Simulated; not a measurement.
# Cs2Cl6Re, LDA: a self-consistent calculation at fixed positions

Program: an electronic-structure code (development build), plane waves with its own PAW datasets. The cell is strained, with displaced atoms. It was generated, and needn't be a real material.

## Input

Lengths are in Å, energies in eV and positions fractional. Keys for the starting density, mixing and convergence are left out.

```yaml
crystal:
  lattice:
    - [-0.076344, 5.025076, 5.16466]
    - [4.834136, 0.016191, 5.072125]
    - [4.946114, 5.044518, -0.095786]
  atoms:
    - { symbol: Cs, position: [0.232218, 0.262901, 0.268176] }
    - { symbol: Cs, position: [0.725582, 0.762882, 0.73647] }
    - { symbol: Cl, position: [0.765745, 0.238525, 0.233972] }
    - { symbol: Cl, position: [0.22935, 0.765278, 0.229697] }
    - { symbol: Cl, position: [0.239089, 0.769313, 0.790037] }
    - { symbol: Cl, position: [0.785202, 0.222782, 0.736177] }
    - { symbol: Cl, position: [0.252167, 0.219171, 0.721646] }
    - { symbol: Cl, position: [0.749159, 0.786064, 0.23467] }
    - { symbol: Re, position: [0.993146, 0.987195, 0.036214] }
kpoints:
  mp_grid: { grid: [3, 3, 3], shift: [0.5, 0.0, 0.0] }
magnetization:
  spin_polarized: false
scf:
  occupations: { method: fermi_dirac }
  lower_state_search: "off"
hamiltonian:
  pseudopotentials: { kind: paw }
  xc: lda
basis:
  ecutwfc: 420
```

## Result

- Free energy: -27892.3212 eV per cell, -3099.1468 eV per atom (its zero depends on the PAW datasets)
- Energy extrapolated to zero smearing: -27892.1417 eV per cell
- Valence electrons: 75
- k-points at the start of the run: 14
- Spin: not polarised

Electrons near each atom are the smooth valence density's integral over a sphere (radii in Å: Cs 1.40, Cl 1.28, Re 1.40). The spheres may overlap, only waves up to 11 Å⁻¹ are summed, and the values aren't ionic charges.

| Atom | Electrons |
|---|---|
| Cs 1 | 6.69 |
| Cs 2 | 6.68 |
| Cl 3 | 6.29 |
| Cl 4 | 6.34 |
| Cl 5 | 6.27 |
| Cl 6 | 6.16 |
| Cl 7 | 6.17 |
| Cl 8 | 6.24 |
| Re 9 | 13.86 |

Long-wave Fourier components of the smooth valence density, as the integral over the cell of the density times exp(-iG·r), in electrons:

| h k l | d, Å | Re | Im |
|---|---|---|---|
| 0 0 1 | 5.904 | 12.7 | -2.74 |
| 1 0 0 | 5.873 | 15.1 | 0.37 |
| 1 1 1 | 5.757 | 19.5 | -0.98 |
| 0 1 0 | 5.731 | 17.4 | 0.85 |
| 1 1 0 | 5.163 | 11.1 | 0.57 |
| 1 0 1 | 5.027 | 11.0 | -3.74 |
| 0 1 1 | 4.926 | 10.9 | 3.27 |
| 1 0 -1 | 3.632 | 8.83 | 3.25 |
| 0 1 -1 | 3.603 | 8.76 | 4.79 |
| 2 1 1 | 3.601 | 9.21 | -1.73 |
| 1 1 2 | 3.531 | 8.45 | -1.13 |
| 1 -1 0 | 3.506 | 8.95 | 1.98 |
| 1 2 1 | 3.499 | 9.89 | 0.96 |
| 1 1 -1 | 3.128 | 8.36 | 3.25 |

This state isn't known to be the ground state.
